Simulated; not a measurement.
# Si4Be2, PBE0: a self-consistent calculation at fixed positions

Program: an electronic-structure code (development build), plane waves with its own PAW datasets. The cell is a known structure type with other elements put in, at an estimated volume. It was generated, and needn't be a real material.

## Input

Lengths are in Å, energies in eV and positions fractional. Keys for the starting density, mixing and convergence are left out.

```yaml
crystal:
  lattice:
    - [4.870383, 0.0, 0.0]
    - [0.0, 5.480828, 0.0]
    - [0.0, 0.0, 2.632907]
  atoms:
    - { symbol: Si, position: [0.18, 0.36, 0.0] }
    - { symbol: Si, position: [0.82, 0.64, 0.0] }
    - { symbol: Si, position: [0.68, 0.14, 0.5] }
    - { symbol: Si, position: [0.32, 0.86, 0.5] }
    - { symbol: Be, position: [0.0, 0.0, 0.0] }
    - { symbol: Be, position: [0.5, 0.5, 0.5] }
kpoints:
  mp_grid: { grid: [3, 2, 5], shift: [0, 0, 0] }
magnetization:
  spin_polarized: false
scf:
  occupations: { method: fermi_dirac, width: 0.0303 }
hamiltonian:
  pseudopotentials: { kind: paw }
  xc: pbe0
basis:
  ecutwfc: 420
```

## Result

The hybrid ran on the mesh above. Its free energy and density were then corrected to a 4×4×7 mesh, by adding the change that a PBE run showed between the two meshes.

- Free energy: -2727.7096 eV per cell, -454.6183 eV per atom (its zero depends on the PAW datasets)
- Valence electrons: 20
- k-points at the start of the run: 12
- Spin: not polarised

Electrons near each atom are the smooth valence density's integral over a sphere (radii in Å: Si 1.40, Be 1.31). The spheres may overlap, only waves up to 11 Å⁻¹ are summed, and the values aren't ionic charges.

| Atom | Electrons |
|---|---|
| Si 1 | 3.66 |
| Si 2 | 3.66 |
| Si 3 | 3.66 |
| Si 4 | 3.66 |
| Be 5 | 2.86 |
| Be 6 | 2.86 |

Long-wave Fourier components of the smooth valence density, as its integral over the cell times exp(-iG·r), in electrons:

| h k l | d, Å | Re | Im |
|---|---|---|---|
| 1 1 0 | 3.641 | 0.08 | 0.00 |
| 1 -1 0 | 3.641 | 0.08 | 0.00 |
| 0 2 0 | 2.740 | 0.65 | 0.00 |
| 2 0 0 | 2.435 | -0.37 | 0.00 |
| 1 2 0 | 2.388 | 1.36 | 0.00 |
| 1 -2 0 | 2.388 | -1.36 | 0.00 |
| 0 1 1 | 2.373 | -0.41 | 0.00 |
| 0 1 -1 | 2.373 | -0.41 | 0.00 |
| 1 0 1 | 2.316 | 1.28 | 0.00 |
| 1 0 -1 | 2.316 | 1.28 | 0.00 |
| 2 1 0 | 2.225 | -0.52 | 0.00 |
| 2 -1 0 | 2.225 | 0.52 | 0.00 |
| 1 1 1 | 2.134 | -0.35 | 0.00 |
| 1 1 -1 | 2.134 | -0.35 | 0.00 |

This state isn't known to be the ground state.
